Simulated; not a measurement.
# Ca7O8, PBE +U: a self-consistent calculation at fixed positions

Program: an electronic-structure code (development build), plane waves with its own PAW datasets. The cell is a crystal's, with a point defect. It was generated, and needn't be a real material.

## Input

Lengths are in Å, energies in eV and positions fractional. Keys for the starting density, mixing and convergence are left out.

```yaml
crystal:
  lattice:
    - [0.0, 4.88150722, 4.88150722]
    - [4.88150722, 0.0, 4.88150722]
    - [4.88150722, 4.88150722, 0.0]
  atoms:
    - { symbol: Ca, position: [0.0, 0.0, 0.5] }
    - { symbol: Ca, position: [0.0, 0.5, 0.0] }
    - { symbol: Ca, position: [0.0, 0.5, 0.5] }
    - { symbol: Ca, position: [0.5, 0.0, 0.0] }
    - { symbol: Ca, position: [0.5, 0.0, 0.5] }
    - { symbol: Ca, position: [0.5, 0.5, 0.0] }
    - { symbol: Ca, position: [0.5, 0.5, 0.5] }
    - { symbol: O, position: [0.25, 0.25, 0.25] }
    - { symbol: O, position: [0.256344399, 0.256344399, 0.743655601], spin: 1.0 }
    - { symbol: O, position: [0.256344399, 0.743655601, 0.256344399] }
    - { symbol: O, position: [0.256344399, 0.743655601, 0.743655601] }
    - { symbol: O, position: [0.743655601, 0.256344399, 0.256344399] }
    - { symbol: O, position: [0.743655601, 0.256344399, 0.743655601] }
    - { symbol: O, position: [0.743655601, 0.743655601, 0.256344399], spin: 1.0 }
    - { symbol: O, position: [0.75, 0.75, 0.75] }
kpoints:
  mp_grid: { grid: [3, 3, 3], shift: [0.0, 0.0, 0.0] }
magnetization:
  spin_polarized: true
scf:
  occupations: { method: fermi_dirac }
hamiltonian:
  pseudopotentials: { kind: paw }
  xc: pbe
  hubbard:
    projectors: all-electron-ortho-atomic
    sites: [{ species: O, l: p, u_eff: 6.14 }]
basis:
  ecutwfc: 420
```

## Result

- Free energy: -17264.4332 eV per cell, -1150.9622 eV per atom (its zero depends on the PAW datasets)
- Energy extrapolated to zero smearing: -17264.4330 eV per cell
- Valence electrons: 118
- k-points at the start of the run: 6
- Spin: collinear
- Total spin moment of the cell: about 2.0 μB

Electrons near each atom are the smooth valence density's integral over a sphere (radii in Å: Ca 1.40, O 0.95). The spheres may overlap, only waves up to 11 Å⁻¹ are summed, and the values aren't ionic charges. The spin moments are the program's own, from other spheres that don't overlap.

| Atom | Electrons | Spin moment, μB |
|---|---|---|
| Ca 1 | 8.53 | 0.00 |
| Ca 2 | 8.51 | 0.00 |
| Ca 3 | 8.51 | 0.00 |
| Ca 4 | 8.51 | 0.00 |
| Ca 5 | 8.51 | 0.00 |
| Ca 6 | 8.53 | 0.00 |
| Ca 7 | 8.63 | 0.03 |
| O 8 | 5.73 | 0.00 |
| O 9 | 5.47 | 0.86 |
| O 10 | 5.69 | 0.02 |
| O 11 | 5.69 | 0.02 |
| O 12 | 5.69 | 0.02 |
| O 13 | 5.69 | 0.02 |
| O 14 | 5.47 | 0.86 |
| O 15 | 5.73 | 0.00 |

Long-wave Fourier components of the smooth valence density, as its integral over the cell times exp(-iG·r), in electrons:

| h k l | d, Å | Re | Im |
|---|---|---|---|
| 0 0 1 | 5.637 | -9.35 | 0.00 |
| 0 1 0 | 5.637 | -9.35 | 0.00 |
| 1 0 0 | 5.637 | -9.35 | 0.00 |
| 1 1 1 | 5.637 | -9.35 | 0.00 |
| 0 1 1 | 4.881 | -8.23 | 0.00 |
| 1 0 1 | 4.881 | -8.23 | 0.00 |
| 1 1 0 | 4.881 | -6.55 | 0.00 |
| 0 1 -1 | 3.452 | -5.60 | 0.00 |
| 1 0 -1 | 3.452 | -5.60 | 0.00 |
| 1 1 2 | 3.452 | -6.88 | 0.00 |
| 1 2 1 | 3.452 | -5.60 | 0.00 |
| 1 -1 0 | 3.452 | -6.88 | 0.00 |
| 2 1 1 | 3.452 | -5.60 | 0.00 |
| 0 1 2 | 2.944 | -5.11 | 0.00 |

This state isn't known to be the ground state.
